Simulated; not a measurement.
# CsClO3, PBE0: a self-consistent calculation at fixed positions

Program: an electronic-structure code (development build), plane waves with its own PAW datasets. The cell is strained, with displaced atoms. It was generated, and needn't be a real material.

## Input

Lengths are in Å, energies in eV and positions fractional. Keys for the starting density, mixing and convergence are left out.

```yaml
crystal:
  lattice:
    - [3.159385, 1.835343, 2.700695]
    - [-3.148641, 1.811516, 2.704213]
    - [-0.015263, -3.657062, 2.709331]
  atoms:
    - { symbol: Cs, position: [0.975157, 0.010631, 0.020933] }
    - { symbol: Cl, position: [0.475224, 0.47773, 0.462341] }
    - { symbol: O, position: [0.533796, 0.15055, 0.52428] }
    - { symbol: O, position: [0.520366, 0.537665, 0.151919] }
    - { symbol: O, position: [0.138827, 0.51107, 0.526523] }
kpoints:
  mp_grid: { grid: [2, 2, 2], shift: [0, 0, 0] }
magnetization:
  spin_polarized: false
scf:
  occupations: { method: gaussian, width: 0.0735 }
hamiltonian:
  pseudopotentials: { kind: paw }
  xc: pbe0
basis:
  ecutwfc: 420
```

## Result

The hybrid ran on the mesh above. Its free energy and density were then corrected to a 4×4×4 mesh, by adding the change that a PBE run showed between the two meshes.

- Free energy: -8452.5129 eV per cell, -1690.5026 eV per atom (its zero depends on the PAW datasets)
- Valence electrons: 34
- k-points at the start of the run: 8
- Spin: not polarised

Electrons near each atom are the smooth valence density's integral over a sphere (radii in Å: Cs 1.40, Cl 1.28, O 0.95). The spheres may overlap, only waves up to 11 Å⁻¹ are summed, and the values aren't ionic charges.

| Atom | Electrons |
|---|---|
| Cs 1 | 6.71 |
| Cl 2 | 8.88 |
| O 3 | 5.87 |
| O 4 | 5.99 |
| O 5 | 5.82 |

Long-wave Fourier components of the smooth valence density, as its integral over the cell times exp(-iG·r), in electrons:

| h k l | d, Å | Re | Im |
|---|---|---|---|
| 0 0 1 | 4.547 | -6.80 | -4.41 |
| 1 0 0 | 4.540 | -6.42 | -2.18 |
| 0 1 0 | 4.523 | -6.72 | -3.70 |
| 0 1 1 | 3.265 | 7.38 | 7.92 |
| 1 1 0 | 3.257 | 6.53 | 7.66 |
| 1 0 1 | 3.255 | 6.51 | 7.82 |
| 1 0 -1 | 3.172 | 4.46 | 0.01 |
| 1 -1 0 | 3.154 | 4.45 | 1.53 |
| 0 1 -1 | 3.151 | 4.44 | 0.60 |
| 1 1 1 | 2.705 | 3.97 | -13.0 |
| 1 -1 -1 | 2.600 | 7.27 | 5.44 |
| 1 1 -1 | 2.594 | 7.91 | -3.59 |
| 1 -1 1 | 2.583 | 7.93 | -4.46 |
| 0 0 2 | 2.273 | 8.40 | -5.22 |

This state isn't known to be the ground state.
